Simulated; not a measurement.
# SbRh3O6, r2SCAN: a self-consistent calculation at fixed positions

Program: an electronic-structure code (development build), plane waves with its own PAW datasets. The cell is a known structure type with other elements put in, then strained and with its atoms displaced. It was generated, and needn't be a real material.

## Input

Lengths are in Å, energies in eV and positions fractional. Keys for the starting density, mixing and convergence are left out.

```yaml
crystal:
  lattice:
    - [2.570364, 4.437886, 0.116601]
    - [-2.523058, 4.410574, -0.052801]
    - [-2.386658, 1.494172, 4.712101]
  atoms:
    - { symbol: Sb, position: [0.707093, 0.578131, 0.13021] }
    - { symbol: Rh, position: [0.50881, 0.980908, 0.527579] }
    - { symbol: Rh, position: [0.208368, 0.577408, 0.635305] }
    - { symbol: Rh, position: [0.010651, 0.979037, 0.039112] }
    - { symbol: O, position: [0.903135, 0.48016, 0.848188] }
    - { symbol: O, position: [0.610265, 0.061756, 0.850177] }
    - { symbol: O, position: [0.325661, 0.757676, 0.861504] }
    - { symbol: O, position: [0.438137, 0.751494, 0.336345] }
    - { symbol: O, position: [0.808783, 0.099849, 0.339218] }
    - { symbol: O, position: [0.088608, 0.4802, 0.330034] }
kpoints:
  mp_grid: { grid: [4, 5, 4], shift: [0.0, 0.0, 0.5] }
magnetization:
  spin_polarized: false
scf:
  occupations: { method: fermi_dirac }
  lower_state_search: "off"
hamiltonian:
  pseudopotentials: { kind: paw }
  xc: r2scan
basis:
  ecutwfc: 500
```

## Result

- Free energy: -29147.8874 eV per cell, -2914.7887 eV per atom (its zero depends on the PAW datasets)
- Energy extrapolated to zero smearing: -29147.7883 eV per cell
- Valence electrons: 102
- k-points at the start of the run: 40
- Spin: not polarised

Electrons near each atom are the smooth valence density's integral over a sphere (radii in Å: Sb 1.40, Rh 1.40, O 0.95). The spheres may overlap, only waves up to 11 Å⁻¹ are summed, and the values aren't ionic charges.

| Atom | Electrons |
|---|---|
| Sb 1 | 14.23 |
| Rh 2 | 16.48 |
| Rh 3 | 16.36 |
| Rh 4 | 16.63 |
| O 5 | 5.82 |
| O 6 | 5.74 |
| O 7 | 5.80 |
| O 8 | 5.84 |
| O 9 | 5.81 |
| O 10 | 5.75 |

Long-wave Fourier components of the smooth valence density, as its integral over the cell times exp(-iG·r), in electrons:

| h k l | d, Å | Re | Im |
|---|---|---|---|
| 0 0 1 | 4.778 | 0.06 | 0.03 |
| 1 0 0 | 4.309 | -0.14 | -0.59 |
| 1 1 0 | 4.211 | 0.27 | 0.93 |
| 0 1 1 | 4.141 | -0.13 | -1.24 |
| 0 1 0 | 3.828 | 3.74 | 17.7 |
| 1 1 1 | 3.788 | 4.33 | -18.4 |
| 1 0 -1 | 3.665 | 3.87 | 16.8 |
| 1 0 1 | 2.876 | 26.8 | 8.20 |
| 1 1 -1 | 2.766 | 27.0 | -7.92 |
| 0 1 2 | 2.711 | 26.2 | 8.03 |
| 2 1 0 | 2.562 | 24.6 | 0.97 |
| 1 -1 -1 | 2.543 | 23.5 | 0.05 |
| 1 2 1 | 2.540 | 23.8 | -0.24 |
| 0 1 -1 | 2.456 | 1.56 | 1.66 |

This state isn't known to be the ground state.
